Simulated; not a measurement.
# Si2Hf2S2, PBE: a self-consistent calculation at fixed positions

Program: an electronic-structure code (development build), plane waves with its own PAW datasets. The cell is a known structure type with other elements put in, at an estimated volume. It was generated, and needn't be a real material.

## Input

Lengths are in Å, energies in eV and positions fractional. Keys for the starting density, mixing and convergence are left out.

```yaml
crystal:
  lattice:
    - [3.521771, 0.0, 0.0]
    - [0.0, 3.521771, 0.0]
    - [0.0, 0.0, 7.745946]
  atoms:
    - { symbol: Si, position: [0.0, 0.0, 0.0] }
    - { symbol: Si, position: [0.5, 0.5, 0.0] }
    - { symbol: Hf, position: [0.0, 0.5, 0.275] }
    - { symbol: Hf, position: [0.5, 0.0, 0.725] }
    - { symbol: S, position: [0.0, 0.5, 0.617] }
    - { symbol: S, position: [0.5, 0.0, 0.383] }
kpoints:
  mp_grid: { grid: [5, 5, 3], shift: [0.0, 0.0, 0.5] }
magnetization:
  spin_polarized: false
scf:
  occupations: { method: gaussian, width: 0.0141 }
  lower_state_search: "off"
hamiltonian:
  pseudopotentials: { kind: paw }
  xc: pbe
basis:
  ecutwfc: 420
```

## Result

- Free energy: -34525.0462 eV per cell, -5754.1744 eV per atom (its zero depends on the PAW datasets)
- Energy extrapolated to zero smearing: -34525.0452 eV per cell
- Valence electrons: 72
- k-points at the start of the run: 12
- Spin: not polarised

Electrons near each atom are the smooth valence density's integral over a sphere (radii in Å: Si 1.40, Hf 1.40, S 1.32). The spheres may overlap, only waves up to 11 Å⁻¹ are summed, and the values aren't ionic charges.

| Atom | Electrons |
|---|---|
| Si 1 | 3.73 |
| Si 2 | 3.73 |
| Hf 3 | 24.14 |
| Hf 4 | 24.14 |
| S 5 | 5.57 |
| S 6 | 5.57 |

Long-wave Fourier components of the smooth valence density, as its integral over the cell times exp(-iG·r), in electrons:

| h k l | d, Å | Re | Im |
|---|---|---|---|
| 0 0 1 | 7.746 | -8.71 | 0.00 |
| 0 0 2 | 3.873 | -33.6 | 0.00 |
| 0 1 1 | 3.206 | 0.00 | 31.9 |
| 0 1 -1 | 3.206 | 0.00 | -31.9 |
| 1 0 1 | 3.206 | 0.00 | -31.9 |
| 1 0 -1 | 3.206 | 0.00 | 31.9 |
| 0 1 2 | 2.606 | 0.00 | -5.63 |
| 0 1 -2 | 2.606 | 0.00 | 5.63 |
| 1 0 2 | 2.606 | 0.00 | 5.63 |
| 1 0 -2 | 2.606 | 0.00 | -5.63 |
| 0 0 3 | 2.582 | 17.5 | 0.00 |
| 1 1 0 | 2.490 | -32.7 | 0.00 |
| 1 -1 0 | 2.490 | -32.7 | 0.00 |
| 1 1 1 | 2.371 | 7.72 | 0.00 |

This state isn't known to be the ground state.
